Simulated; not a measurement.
# CoSe4PbNi2, HSE06: a self-consistent calculation at fixed positions

Program: an electronic-structure code (development build), plane waves with its own PAW datasets. The cell is a known structure type with other elements put in, then strained and with its atoms displaced. It was generated, and needn't be a real material.

## Input

Lengths are in Å, energies in eV and positions fractional. Keys for the starting density, mixing and convergence are left out.

```yaml
crystal:
  lattice:
    - [-0.070624, 5.789624, 0.056639]
    - [5.673919, -0.070624, -0.009759]
    - [2.811389, 2.802964, -5.614032]
  atoms:
    - { symbol: Co, position: [0.026434, 0.983993, 0.988232] }
    - { symbol: Se, position: [0.351824, 0.356628, 0.740022] }
    - { symbol: Se, position: [0.618635, 0.059405, 0.268277] }
    - { symbol: Se, position: [0.85938, 0.888891, 0.761718] }
    - { symbol: Se, position: [0.124485, 0.618951, 0.265345] }
    - { symbol: Pb, position: [0.506894, 0.487081, 0.021025] }
    - { symbol: Ni, position: [0.757255, 0.213888, 0.503045] }
    - { symbol: Ni, position: [0.262454, 0.738012, 0.498248] }
kpoints:
  mp_grid: { grid: [2, 2, 2], shift: [0, 0, 0] }
magnetization:
  spin_polarized: false
scf:
  occupations: { method: fermi_dirac }
hamiltonian:
  pseudopotentials: { kind: paw }
  xc: hse06
basis:
  ecutwfc: 420
```

## Result

The hybrid ran on the mesh above. Its free energy and density were then corrected to a 4×4×3 mesh, by adding the change that a PBE run showed between the two meshes.

- Free energy: -50590.2409 eV per cell, -6323.7801 eV per atom (its zero depends on the PAW datasets)
- Valence electrons: 131
- k-points at the start of the run: 8
- Spin: not polarised

Electrons near each atom are the smooth valence density's integral over a sphere (radii in Å: Co 1.39, Se 1.40, Pb 1.40, Ni 1.38). The spheres may overlap, only waves up to 11 Å⁻¹ are summed, and the values aren't ionic charges.

| Atom | Electrons |
|---|---|
| Co 1 | 16.54 |
| Se 2 | 15.08 |
| Se 3 | 15.12 |
| Se 4 | 15.20 |
| Se 5 | 15.12 |
| Pb 6 | 12.15 |
| Ni 7 | 17.49 |
| Ni 8 | 17.67 |

Long-wave Fourier components of the smooth valence density, as its integral over the cell times exp(-iG·r), in electrons:

| h k l | d, Å | Re | Im |
|---|---|---|---|
| 0 0 1 | 5.637 | -9.21 | -0.09 |
| 1 0 0 | 5.190 | 3.72 | -2.76 |
| 1 0 1 | 5.108 | 5.82 | 2.68 |
| 0 1 1 | 5.074 | 9.26 | 3.14 |
| 0 1 0 | 5.061 | 11.4 | 3.35 |
| 1 -1 0 | 4.102 | -6.00 | 9.45 |
| 1 1 1 | 4.002 | -6.87 | -3.09 |
| 1 -1 -1 | 3.342 | 49.1 | -55.9 |
| 1 -1 1 | 3.291 | 53.0 | 33.7 |
| 1 1 0 | 3.281 | 40.8 | 46.3 |
| 1 1 2 | 3.246 | 52.5 | -42.6 |
| 1 0 -1 | 3.180 | 6.83 | -3.41 |
| 0 1 2 | 3.137 | -0.24 | 5.78 |
| 0 1 -1 | 3.128 | -1.72 | -0.32 |

This state isn't known to be the ground state.
